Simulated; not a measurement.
# Si2URu2, PBE +U: a self-consistent calculation at fixed positions

Program: an electronic-structure code (development build), plane waves with its own PAW datasets. The cell matches entry 1539916 of the Crystallography Open Database, at 1.010 times its volume per atom.

## Input

Lengths are in Å, energies in eV and positions fractional. Keys for the starting density, mixing and convergence are left out.

```yaml
crystal:
  lattice:
    - [-2.07194042, 2.07194042, 4.8161327]
    - [2.07194042, -2.07194042, 4.8161327]
    - [2.07194042, 2.07194042, -4.8161327]
  atoms:
    - { symbol: Si, position: [0.371, 0.371, 0.0] }
    - { symbol: Si, position: [0.629, 0.629, 0.0] }
    - { symbol: U, position: [0.0, 0.0, 0.0] }
    - { symbol: Ru, position: [0.75, 0.25, 0.5] }
    - { symbol: Ru, position: [0.25, 0.75, 0.5] }
kpoints:
  mp_grid: { grid: [5, 5, 6], shift: [0.0, 0.0, 0.5] }
magnetization:
  spin_polarized: true
scf:
  occupations: { method: gaussian, width: 0.0957 }
hamiltonian:
  pseudopotentials: { kind: paw }
  xc: pbe
  hubbard:
    projectors: all-electron-ortho-atomic
    sites: [{ species: U, l: f, u_eff: 2.22 }]
basis:
  ecutwfc: 420
```

## Result

- Free energy: -27121.7844 eV per cell, -5424.3569 eV per atom (its zero depends on the PAW datasets)
- Energy extrapolated to zero smearing: -27121.7800 eV per cell
- Valence electrons: 54
- k-points at the start of the run: 45
- Spin: collinear
- Total spin moment of the cell: about 2.5 μB

Electrons near each atom are the smooth valence density's integral over a sphere (radii in Å: Si 1.40, U 1.40, Ru 1.40). The spheres may overlap, only waves up to 11 Å⁻¹ are summed, and the values aren't ionic charges. The spin moments are the program's own, from other spheres that don't overlap.

| Atom | Electrons | Spin moment, μB |
|---|---|---|
| Si 1 | 4.05 | 0.00 |
| Si 2 | 4.05 | 0.00 |
| U 3 | 10.84 | 2.36 |
| Ru 4 | 15.53 | -0.08 |
| Ru 5 | 15.53 | -0.08 |

Eigenvalues of the Hubbard occupation matrices (spin up; spin down):

- U 3 5f: 0.03 0.04 0.04 0.04 0.66 0.91 0.91; 0.02 0.02 0.03 0.03 0.03 0.03 0.03

Long-wave Fourier components of the smooth valence density, as the integral over the cell of the density times exp(-iG·r), in electrons:

| h k l | d, Å | Re | Im |
|---|---|---|---|
| 1 1 -1 | 4.816 | -16.9 | 0.00 |
| 0 1 0 | 3.807 | 5.06 | 0.00 |
| 0 1 -1 | 3.807 | 5.06 | 0.00 |
| 1 0 0 | 3.807 | 5.06 | 0.00 |
| 1 0 -1 | 3.807 | 5.06 | 0.00 |
| 0 0 1 | 2.930 | -11.7 | 0.00 |
| 1 -1 0 | 2.930 | -11.7 | 0.00 |
| 1 2 -2 | 2.538 | 4.91 | 0.00 |
| 1 2 -1 | 2.538 | 4.91 | 0.00 |
| 2 1 -2 | 2.538 | 4.91 | 0.00 |
| 2 1 -1 | 2.538 | 4.91 | 0.00 |
| 0 2 -1 | 2.503 | 19.7 | 0.00 |
| 1 1 0 | 2.503 | 19.7 | 0.00 |
| 1 1 -2 | 2.503 | 19.7 | 0.00 |

This state isn't known to be the ground state. An open f shell has many self-consistent states, and a run often ends in a higher one.
